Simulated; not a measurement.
# Pt4Sn4, PBEsol: a self-consistent calculation at fixed positions

Program: an electronic-structure code (development build), plane waves with its own PAW datasets. The cell is a known structure type with other elements put in, at an estimated volume. It was generated, and needn't be a real material.

## Input

Lengths are in Å, energies in eV and positions fractional. Keys for the starting density, mixing and convergence are left out.

```yaml
crystal:
  lattice:
    - [6.628272, 0.0, 0.0]
    - [0.0, 6.240679, 0.0]
    - [0.0, 0.0, 4.029441]
  atoms:
    - { symbol: Pt, position: [0.195, 0.01, 0.25] }
    - { symbol: Pt, position: [0.805, 0.99, 0.75] }
    - { symbol: Pt, position: [0.695, 0.49, 0.75] }
    - { symbol: Pt, position: [0.305, 0.51, 0.25] }
    - { symbol: Sn, position: [0.59, 0.195, 0.25] }
    - { symbol: Sn, position: [0.41, 0.805, 0.75] }
    - { symbol: Sn, position: [0.09, 0.305, 0.75] }
    - { symbol: Sn, position: [0.91, 0.695, 0.25] }
kpoints:
  mp_grid: { grid: [3, 3, 5], shift: [0.0, 0.0, 0.0] }
magnetization:
  spin_polarized: false
scf:
  occupations: { method: gaussian, width: 0.1309 }
  lower_state_search: "off"
hamiltonian:
  pseudopotentials: { kind: paw }
  xc: pbesol
basis:
  ecutwfc: 420
```

## Result

- Free energy: -73338.1775 eV per cell, -9167.2722 eV per atom (its zero depends on the PAW datasets)
- Energy extrapolated to zero smearing: -73338.1701 eV per cell
- Valence electrons: 128
- k-points at the start of the run: 12
- Spin: not polarised

Electrons near each atom are the smooth valence density's integral over a sphere (radii in Å: Pt 1.40, Sn 1.40). The spheres may overlap, only waves up to 11 Å⁻¹ are summed, and the values aren't ionic charges.

| Atom | Electrons |
|---|---|
| Pt 1 | 16.95 |
| Pt 2 | 16.95 |
| Pt 3 | 16.95 |
| Pt 4 | 16.95 |
| Sn 5 | 12.28 |
| Sn 6 | 12.28 |
| Sn 7 | 12.28 |
| Sn 8 | 12.28 |

Long-wave Fourier components of the smooth valence density, as the integral over the cell of the density times exp(-iG·r), in electrons:

| h k l | d, Å | Re | Im |
|---|---|---|---|
| 1 1 0 | 4.544 | 7.12 | 0.00 |
| 1 -1 0 | 4.544 | 7.12 | 0.00 |
| 1 0 1 | 3.443 | -26.4 | 0.00 |
| 1 0 -1 | 3.443 | 26.4 | 0.00 |
| 2 0 0 | 3.314 | -21.5 | 0.00 |
| 0 2 0 | 3.120 | 18.8 | 0.00 |
| 1 1 1 | 3.015 | 24.9 | 0.00 |
| 1 1 -1 | 3.015 | -24.9 | 0.00 |
| 1 -1 1 | 3.015 | -24.9 | 0.00 |
| 1 -1 -1 | 3.015 | 24.9 | 0.00 |
| 2 1 0 | 2.927 | -28.7 | 0.00 |
| 2 -1 0 | 2.927 | 28.7 | 0.00 |
| 1 2 0 | 2.823 | 5.73 | 0.00 |
| 1 -2 0 | 2.823 | -5.73 | 0.00 |

This state isn't known to be the ground state.
